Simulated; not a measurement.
# Ba2Gd4Co2O10, PBE: a self-consistent calculation at fixed positions

Program: an electronic-structure code (development build), plane waves with its own PAW datasets. The cell is a slab in vacuum. It was generated, and needn't be a real material.

## Input

Lengths are in Å, energies in eV and positions fractional. Keys for the starting density, mixing and convergence are left out.

```yaml
crystal:
  lattice:
    - [6.540463, 0.0, 0.0]
    - [2.614808, 5.344384, 0.0]
    - [0.0, 0.0, 14.430285]
  atoms:
    - { symbol: Ba, position: [0.043835, 0.972735, 0.017787] }
    - { symbol: Ba, position: [0.19077, 0.902578, 0.275685] }
    - { symbol: Gd, position: [0.667229, 0.657892, 0.079695] }
    - { symbol: Gd, position: [0.810343, 0.57803, 0.320725] }
    - { symbol: Gd, position: [0.558133, 0.228225, 0.230538] }
    - { symbol: Gd, position: [0.744376, 0.111811, 0.47868] }
    - { symbol: Co, position: [0.109957, 0.457595, 0.153383] }
    - { symbol: Co, position: [0.274006, 0.375394, 0.400694] }
    - { symbol: O, position: [0.020861, 0.487583, 0.02938] }
    - { symbol: O, position: [0.196875, 0.391395, 0.262118] }
    - { symbol: O, position: [0.392825, 0.060158, 0.128697] }
    - { symbol: O, position: [0.557464, 0.999847, 0.352141] }
    - { symbol: O, position: [0.378769, 0.564663, 0.119426] }
    - { symbol: O, position: [0.565255, 0.466481, 0.35505] }
    - { symbol: O, position: [0.835762, 0.816469, 0.180877] }
    - { symbol: O, position: [0.985395, 0.763232, 0.437425] }
    - { symbol: O, position: [0.813276, 0.322651, 0.188902] }
    - { symbol: O, position: [0.003817, 0.254894, 0.44067] }
kpoints:
  mp_grid: { grid: [3, 4, 1], shift: [0.5, 0.0, 0.0] }
magnetization:
  spin_polarized: false
scf:
  occupations: { method: fermi_dirac }
  lower_state_search: "off"
hamiltonian:
  pseudopotentials: { kind: paw }
  xc: pbe
basis:
  ecutwfc: 420
```

## Result

- Free energy: -65138.7363 eV per cell, -3618.8187 eV per atom (its zero depends on the PAW datasets)
- Energy extrapolated to zero smearing: -65137.1347 eV per cell
- Valence electrons: 186
- k-points at the start of the run: 7
- Spin: not polarised

Electrons near each atom are the smooth valence density's integral over a sphere (radii in Å: Ba 1.40, Gd 1.40, Co 1.39, O 0.95). The spheres may overlap, only waves up to 11 Å⁻¹ are summed, and the values aren't ionic charges.

| Atom | Electrons |
|---|---|
| Ba 1 | 7.30 |
| Ba 2 | 7.36 |
| Gd 3 | 16.06 |
| Gd 4 | 16.04 |
| Gd 5 | 16.24 |
| Gd 6 | 16.00 |
| Co 7 | 17.66 |
| Co 8 | 16.25 |
| O 9 | 5.62 |
| O 10 | 5.85 |
| O 11 | 5.56 |
| O 12 | 5.61 |
| O 13 | 5.58 |
| O 14 | 5.66 |
| O 15 | 5.62 |
| O 16 | 5.58 |
| O 17 | 5.66 |
| O 18 | 5.52 |

Long-wave Fourier components of the smooth valence density, as its integral over the cell times exp(-iG·r), in electrons:

| h k l | d, Å | Re | Im |
|---|---|---|---|
| 0 0 1 | 14.430 | -3.30 | -118 |
| 0 0 2 | 7.215 | -4.46 | -1.86 |
| 1 0 0 | 5.875 | 7.47 | 14.8 |
| 1 0 1 | 5.441 | 6.44 | -3.70 |
| 1 0 -1 | 5.441 | -2.85 | -10.7 |
| 0 1 0 | 5.344 | -31.0 | -19.4 |
| 1 1 0 | 5.271 | -26.4 | 22.0 |
| 0 1 1 | 5.012 | -25.3 | 51.4 |
| 0 1 -1 | 5.012 | 1.58 | -5.86 |
| 1 1 1 | 4.951 | 4.00 | 1.75 |
| 1 1 -1 | 4.951 | -23.0 | -46.7 |
| 0 0 3 | 4.810 | -11.0 | -33.8 |
| 1 0 2 | 4.556 | 14.7 | 6.00 |
| 1 0 -2 | 4.556 | 14.4 | 5.63 |

This state isn't known to be the ground state.
